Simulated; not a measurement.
# C6Sc2Al6, a composed functional: a self-consistent calculation at fixed positions

Program: an electronic-structure code (development build), plane waves with its own PAW datasets. The cell is strained, with displaced atoms. It was generated, and needn't be a real material.

## Input

Lengths are in Å, energies in eV and positions fractional. Keys for the starting density, mixing and convergence are left out.

```yaml
crystal:
  lattice:
    - [3.381986, 0.00129, 0.004642]
    - [-1.689876, 2.929001, -0.005599]
    - [0.023211, -0.018925, 16.878252]
  atoms:
    - { symbol: C, position: [0.320946, 0.623314, 0.256449] }
    - { symbol: C, position: [0.692512, 0.343299, 0.748979] }
    - { symbol: C, position: [0.320336, 0.66049, 0.581877] }
    - { symbol: C, position: [0.724948, 0.347076, 0.076262] }
    - { symbol: C, position: [0.2905, 0.617162, 0.907189] }
    - { symbol: C, position: [0.697834, 0.321761, 0.419788] }
    - { symbol: Sc, position: [0.964888, 0.022, 0.008781] }
    - { symbol: Sc, position: [0.038166, 0.08327, 0.501237] }
    - { symbol: Al, position: [0.305966, 0.615408, 0.138752] }
    - { symbol: Al, position: [0.671136, 0.332723, 0.630338] }
    - { symbol: Al, position: [0.325462, 0.689968, 0.371168] }
    - { symbol: Al, position: [0.679818, 0.322191, 0.870344] }
    - { symbol: Al, position: [0.346051, 0.659866, 0.744377] }
    - { symbol: Al, position: [0.638113, 0.256718, 0.245575] }
kpoints:
  mp_grid: { grid: [6, 6, 1], shift: [0.0, 0.0, 0.0] }
magnetization:
  spin_polarized: false
scf:
  occupations: { method: fermi_dirac }
  lower_state_search: "off"
hamiltonian:
  pseudopotentials: { kind: paw }
  xc:
    exchange: { pbe: { weight: 1.0, kappa: 1.028, mu: 0.1117 } }
    correlation: pbe
basis:
  ecutwfc: 420
```

## Result

- Free energy: -8809.7739 eV per cell, -629.2696 eV per atom (its zero depends on the PAW datasets)
- Energy extrapolated to zero smearing: -8809.7610 eV per cell
- Valence electrons: 64
- k-points at the start of the run: 20
- Spin: not polarised

Electrons near each atom are the smooth valence density's integral over a sphere (radii in Å: C 1.06, Sc 1.40, Al 1.40). The spheres may overlap, only waves up to 11 Å⁻¹ are summed, and the values aren't ionic charges.

| Atom | Electrons |
|---|---|
| C 1 | 4.13 |
| C 2 | 4.10 |
| C 3 | 3.81 |
| C 4 | 3.81 |
| C 5 | 3.78 |
| C 6 | 3.81 |
| Sc 7 | 9.92 |
| Sc 8 | 9.92 |
| Al 9 | 2.71 |
| Al 10 | 2.78 |
| Al 11 | 2.82 |
| Al 12 | 2.85 |
| Al 13 | 2.92 |
| Al 14 | 2.95 |

Long-wave Fourier components of the smooth valence density, as its integral over the cell times exp(-iG·r), in electrons:

| h k l | d, Å | Re | Im |
|---|---|---|---|
| 0 0 1 | 16.878 | -0.45 | -0.17 |
| 0 0 2 | 8.439 | 14.5 | -0.87 |
| 0 0 3 | 5.626 | -0.24 | -1.11 |
| 0 0 4 | 4.220 | 13.6 | -2.36 |
| 0 0 5 | 3.376 | -0.90 | -2.81 |
| 1 0 0 | 2.930 | 6.16 | 0.08 |
| 0 1 0 | 2.930 | 1.72 | -4.95 |
| 1 -1 0 | 2.928 | 2.16 | 5.25 |
| 0 1 -1 | 2.888 | -0.13 | 2.36 |
| 1 0 1 | 2.888 | 0.55 | 2.59 |
| 1 -1 1 | 2.887 | 1.18 | 0.00 |
| 1 0 -1 | 2.886 | 1.22 | 3.33 |
| 0 1 1 | 2.885 | 0.31 | 1.28 |
| 1 -1 -1 | 2.883 | -0.97 | 0.83 |

This state isn't known to be the ground state.
